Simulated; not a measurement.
# Na6As2, PBE: a self-consistent calculation at fixed positions

Program: an electronic-structure code (development build), plane waves with its own PAW datasets. The cell is a known structure type with other elements put in, then strained and with its atoms displaced. It was generated, and needn't be a real material.

## Input

Lengths are in Å, energies in eV and positions fractional. Keys for the starting density, mixing and convergence are left out.

```yaml
crystal:
  lattice:
    - [2.471489, 4.446829, -0.004675]
    - [-2.38933, 4.399395, 0.031608]
    - [-0.064396, 0.027598, 8.671953]
  atoms:
    - { symbol: Na, position: [0.95739, 0.03113, 0.247526] }
    - { symbol: Na, position: [0.023672, 0.929578, 0.745984] }
    - { symbol: Na, position: [0.317048, 0.385072, 0.558192] }
    - { symbol: Na, position: [0.732482, 0.612068, 0.082414] }
    - { symbol: Na, position: [0.350037, 0.310254, 0.924443] }
    - { symbol: Na, position: [0.64388, 0.658377, 0.424443] }
    - { symbol: As, position: [0.312517, 0.341376, 0.247724] }
    - { symbol: As, position: [0.682741, 0.655852, 0.754347] }
kpoints:
  mp_grid: { grid: [4, 4, 2], shift: [0.5, 0.5, 0.0] }
magnetization:
  spin_polarized: false
scf:
  occupations: { method: cold, width: 0.1073 }
  lower_state_search: "off"
hamiltonian:
  pseudopotentials: { kind: paw }
  xc: pbe
basis:
  ecutwfc: 420
```

## Result

- Free energy: -18633.5759 eV per cell, -2329.1970 eV per atom (its zero depends on the PAW datasets)
- Energy extrapolated to zero smearing: -18633.5759 eV per cell
- Valence electrons: 84
- k-points at the start of the run: 16
- Spin: not polarised

Electrons near each atom are the smooth valence density's integral over a sphere (radii in Å: Na 1.40, As 1.40). The spheres may overlap, only waves up to 11 Å⁻¹ are summed, and the values aren't ionic charges.

| Atom | Electrons |
|---|---|
| Na 1 | 8.37 |
| Na 2 | 8.37 |
| Na 3 | 8.34 |
| Na 4 | 8.34 |
| Na 5 | 8.32 |
| Na 6 | 8.32 |
| As 7 | 14.06 |
| As 8 | 14.01 |

Long-wave Fourier components of the smooth valence density, as the integral over the cell of the density times exp(-iG·r), in electrons:

| h k l | d, Å | Re | Im |
|---|---|---|---|
| 0 0 1 | 8.671 | -0.03 | -1.15 |
| 1 1 0 | 4.422 | -12.0 | 2.60 |
| 0 0 2 | 4.335 | -21.7 | 0.46 |
| 1 0 0 | 4.294 | -8.14 | 1.14 |
| 0 1 0 | 4.225 | -17.6 | 0.84 |
| 1 1 1 | 3.950 | 3.60 | 0.41 |
| 1 1 -1 | 3.929 | -10.0 | -1.03 |
| 1 0 -1 | 3.864 | 9.36 | 3.04 |
| 1 0 1 | 3.833 | -5.29 | 1.63 |
| 0 1 1 | 3.823 | -13.0 | -2.15 |
| 0 1 -1 | 3.775 | 15.1 | -3.45 |
| 1 1 2 | 3.106 | -7.84 | -1.44 |
| 1 1 -2 | 3.086 | -9.59 | 0.12 |
| 1 0 -2 | 3.066 | -13.2 | 2.89 |

This state isn't known to be the ground state.
